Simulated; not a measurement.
# Hf4Te4Ge4, a composed functional: a self-consistent calculation at fixed positions

Program: an electronic-structure code (development build), plane waves with its own PAW datasets. The cell is a slab in vacuum. It was generated, and needn't be a real material.

## Input

Lengths are in Å, energies in eV and positions fractional. Keys for the starting density, mixing and convergence are left out.

```yaml
crystal:
  lattice:
    - [3.825818, 0.0, 0.0]
    - [-0.009653, -8.326367, 0.0]
    - [0.0, 0.0, 22.90662081]
  atoms:
    - { symbol: Hf, position: [0.986581, 0.232706, 0.37107176] }
    - { symbol: Hf, position: [0.029495, 0.250317, 0.54460813] }
    - { symbol: Hf, position: [0.516752, 0.770649, 0.45535601] }
    - { symbol: Hf, position: [0.495087, 0.766857, 0.62102483] }
    - { symbol: Te, position: [0.993578, 0.618903, 0.37474578] }
    - { symbol: Te, position: [0.01469, 0.62648, 0.54645277] }
    - { symbol: Te, position: [0.511917, 0.390831, 0.45661171] }
    - { symbol: Te, position: [0.514865, 0.399066, 0.62667699] }
    - { symbol: Ge, position: [0.999211, 0.007177, 0.45829233] }
    - { symbol: Ge, position: [0.008013, 0.017714, 0.62892825] }
    - { symbol: Ge, position: [0.500653, 0.004969, 0.37139598] }
    - { symbol: Ge, position: [0.51914, 0.006877, 0.5420853] }
kpoints:
  mp_grid: { grid: [5, 2, 1], shift: [0.5, 0.0, 0.0] }
magnetization:
  spin_polarized: false
scf:
  occupations: { method: fermi_dirac }
  lower_state_search: "off"
hamiltonian:
  pseudopotentials: { kind: paw }
  xc: { exchange: { rpbe: 0.41, slater: 0.59 }, correlation: pbe }
efield:
  axis: 3
  dipole_correction: true
  amplitude: 0.086
basis:
  ecutwfc: 420
```

## Result

- Free energy: -106485.5957 eV per cell, -8873.7996 eV per atom (its zero depends on the PAW datasets)
- Energy extrapolated to zero smearing: -106485.4978 eV per cell
- Valence electrons: 224
- k-points at the start of the run: 6
- Spin: not polarised

Electrons near each atom are the smooth valence density's integral over a sphere (radii in Å: Hf 1.40, Te 1.40, Ge 1.40). The spheres may overlap, only waves up to 11 Å⁻¹ are summed, and the values aren't ionic charges.

| Atom | Electrons |
|---|---|
| Hf 1 | 23.89 |
| Hf 2 | 24.00 |
| Hf 3 | 24.02 |
| Hf 4 | 23.94 |
| Te 5 | 14.13 |
| Te 6 | 14.25 |
| Te 7 | 14.18 |
| Te 8 | 14.14 |
| Ge 9 | 13.15 |
| Ge 10 | 12.86 |
| Ge 11 | 12.97 |
| Ge 12 | 13.16 |

Long-wave Fourier components of the smooth valence density, as the integral over the cell of the density times exp(-iG·r), in electrons:

| h k l | d, Å | Re | Im |
|---|---|---|---|
| 0 0 1 | 22.907 | -185 | -0.49 |
| 0 0 2 | 11.453 | 90.3 | -0.51 |
| 0 1 0 | 8.326 | 16.7 | -0.76 |
| 0 1 1 | 7.825 | -25.4 | -2.03 |
| 0 1 -1 | 7.825 | -1.67 | 1.48 |
| 0 0 3 | 7.636 | 4.78 | 2.81 |
| 0 1 2 | 6.735 | 19.0 | 4.70 |
| 0 1 -2 | 6.735 | -6.73 | -0.39 |
| 0 0 4 | 5.727 | -53.6 | -4.47 |
| 0 1 3 | 5.628 | 1.58 | -4.58 |
| 0 1 -3 | 5.628 | 0.34 | -0.26 |
| 0 1 4 | 4.718 | -26.3 | 1.02 |
| 0 1 -4 | 4.718 | 18.8 | -1.42 |
| 0 0 5 | 4.581 | 44.9 | 3.57 |

This state isn't known to be the ground state.
